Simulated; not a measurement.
# Cl6Cs2LiPr, r2SCAN: a self-consistent calculation at fixed positions

Program: an electronic-structure code (development build), plane waves with its own PAW datasets. The cell is a known structure type with other elements put in, at an estimated volume. It was generated, and needn't be a real material.

## Input

Lengths are in Å, energies in eV and positions fractional. Keys for the starting density, mixing and convergence are left out.

```yaml
crystal:
  lattice:
    - [0.0, 5.29233399, 5.29233399]
    - [5.29233399, 0.0, 5.29233399]
    - [5.29233399, 5.29233399, 0.0]
  atoms:
    - { symbol: Cl, position: [0.75, 0.25, 0.25] }
    - { symbol: Cl, position: [0.25, 0.75, 0.25] }
    - { symbol: Cl, position: [0.25, 0.75, 0.75] }
    - { symbol: Cl, position: [0.75, 0.25, 0.75] }
    - { symbol: Cl, position: [0.25, 0.25, 0.75] }
    - { symbol: Cl, position: [0.75, 0.75, 0.25] }
    - { symbol: Cs, position: [0.25, 0.25, 0.25] }
    - { symbol: Cs, position: [0.75, 0.75, 0.75] }
    - { symbol: Li, position: [0.5, 0.5, 0.5] }
    - { symbol: Pr, position: [0.0, 0.0, 0.0] }
kpoints:
  mp_grid: { grid: [3, 3, 3], shift: [0.0, 0.0, 0.0] }
magnetization:
  spin_polarized: true
scf:
  occupations: { method: fermi_dirac, width: 0.0322 }
hamiltonian:
  pseudopotentials: { kind: paw }
  xc: r2scan
basis:
  ecutwfc: 500
```

## Result

- Free energy: -25051.0561 eV per cell, -2505.1056 eV per atom (its zero depends on the PAW datasets)
- Energy extrapolated to zero smearing: -25051.0561 eV per cell
- Valence electrons: 76
- k-points at the start of the run: 14 (the crystal's symmetry wasn't imposed)
- Spin: collinear
- Total spin moment of the cell: about 2.0 μB

Electrons near each atom are the smooth valence density's integral over a sphere (radii in Å: Cl 1.28, Cs 1.40, Li 1.40, Pr 1.40). The spheres may overlap, only waves up to 11 Å⁻¹ are summed, and the values aren't ionic charges. The spin moments are the program's own, from other spheres that don't overlap.

| Atom | Electrons | Spin moment, μB |
|---|---|---|
| Cl 1 | 6.27 | 0.00 |
| Cl 2 | 6.27 | -0.01 |
| Cl 3 | 6.27 | 0.00 |
| Cl 4 | 6.27 | -0.01 |
| Cl 5 | 6.27 | -0.01 |
| Cl 6 | 6.27 | -0.01 |
| Cs 7 | 6.67 | 0.00 |
| Cs 8 | 6.67 | 0.00 |
| Li 9 | 2.46 | 0.00 |
| Pr 10 | 10.46 | 1.96 |

Long-wave Fourier components of the smooth valence density, as its integral over the cell times exp(-iG·r), in electrons:

| h k l | d, Å | Re | Im |
|---|---|---|---|
| 0 0 1 | 6.111 | 7.68 | 0.00 |
| 0 1 0 | 6.111 | 7.68 | 0.00 |
| 1 0 0 | 6.111 | 7.68 | 0.00 |
| 1 1 1 | 6.111 | 7.68 | 0.00 |
| 0 1 1 | 5.292 | 11.1 | 0.00 |
| 1 0 1 | 5.292 | 11.1 | 0.00 |
| 1 1 0 | 5.292 | 11.1 | 0.00 |
| 0 1 -1 | 3.742 | 8.62 | 0.00 |
| 1 0 -1 | 3.742 | 8.60 | 0.00 |
| 1 1 2 | 3.742 | 8.60 | 0.00 |
| 1 -1 0 | 3.742 | 8.60 | 0.00 |
| 1 2 1 | 3.742 | 8.60 | 0.00 |
| 2 1 1 | 3.742 | 8.62 | 0.00 |
| 0 1 2 | 3.191 | 4.24 | 0.00 |

This state isn't known to be the ground state. An open f shell has many self-consistent states, and a run often ends in a higher one.
